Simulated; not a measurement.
# Cs2Cl6Co2, PBE: a self-consistent calculation at fixed positions

Program: an electronic-structure code (development build), plane waves with its own PAW datasets. The cell is a known structure type with other elements put in, then strained and with its atoms displaced. It was generated, and needn't be a real material.

## Input

Lengths are in Å, energies in eV and positions fractional. Keys for the starting density, mixing and convergence are left out.

```yaml
crystal:
  lattice:
    - [3.638903, 6.532677, 0.127389]
    - [-3.463739, 6.431546, 0.060539]
    - [0.055724, 0.090442, 6.169376]
  atoms:
    - { symbol: Cs, position: [0.329641, 0.331723, 0.758928] }
    - { symbol: Cs, position: [0.65613, 0.667547, 0.247464] }
    - { symbol: Cl, position: [0.143318, 0.165845, 0.250844] }
    - { symbol: Cl, position: [0.837252, 0.302868, 0.744514] }
    - { symbol: Cl, position: [0.692261, 0.156405, 0.241244] }
    - { symbol: Cl, position: [0.84782, 0.842675, 0.746763] }
    - { symbol: Cl, position: [0.152688, 0.682244, 0.262613] }
    - { symbol: Cl, position: [0.317062, 0.837687, 0.749683] }
    - { symbol: Co, position: [0.001594, 0.995837, 0.002549] }
    - { symbol: Co, position: [0.024917, 0.982232, 0.494479] }
kpoints:
  mp_grid: { grid: [3, 3, 3], shift: [0.0, 0.5, 0.0] }
magnetization:
  spin_polarized: true
  magnetic_field: 99.34
scf:
  occupations: { method: fermi_dirac }
hamiltonian:
  pseudopotentials: { kind: paw }
  xc: pbe
basis:
  ecutwfc: 420
```

## Result

- Free energy: -28082.7160 eV per cell, -2808.2716 eV per atom (its zero depends on the PAW datasets)
- Energy extrapolated to zero smearing: -28082.6502 eV per cell
- Valence electrons: 94
- k-points at the start of the run: 14
- Spin: collinear
- Total spin moment of the cell: about 6.0 μB

Electrons near each atom are the smooth valence density's integral over a sphere (radii in Å: Cs 1.40, Cl 1.28, Co 1.39). The spheres may overlap, only waves up to 11 Å⁻¹ are summed, and the values aren't ionic charges. The spin moments are the program's own, from other spheres that don't overlap.

| Atom | Electrons | Spin moment, μB |
|---|---|---|
| Cs 1 | 6.68 | 0.00 |
| Cs 2 | 6.68 | 0.00 |
| Cl 3 | 6.22 | 0.11 |
| Cl 4 | 6.22 | 0.12 |
| Cl 5 | 6.21 | 0.12 |
| Cl 6 | 6.20 | 0.12 |
| Cl 7 | 6.23 | 0.12 |
| Cl 8 | 6.22 | 0.11 |
| Co 9 | 16.06 | 2.50 |
| Co 10 | 16.11 | 2.49 |

Long-wave Fourier components of the smooth valence density, as its integral over the cell times exp(-iG·r), in electrons:

| h k l | d, Å | Re | Im |
|---|---|---|---|
| 1 1 0 | 6.478 | 34.1 | -0.28 |
| 1 0 0 | 6.299 | 33.2 | -2.29 |
| 0 0 1 | 6.167 | -0.03 | -0.74 |
| 0 1 0 | 6.156 | 32.7 | 1.83 |
| 1 1 1 | 4.532 | -2.21 | 0.41 |
| 1 0 1 | 4.474 | 0.99 | 1.24 |
| 1 1 -1 | 4.404 | 1.56 | 1.60 |
| 0 1 -1 | 4.361 | -0.90 | -1.71 |
| 0 1 1 | 4.353 | 1.35 | -2.12 |
| 1 0 -1 | 4.342 | -1.89 | 3.37 |
| 2 1 0 | 3.735 | 26.8 | -0.78 |
| 1 2 0 | 3.646 | 26.7 | 1.10 |
| 1 -1 0 | 3.550 | 25.8 | -2.70 |
| 2 1 1 | 3.245 | -0.52 | 1.89 |

This state isn't known to be the ground state.
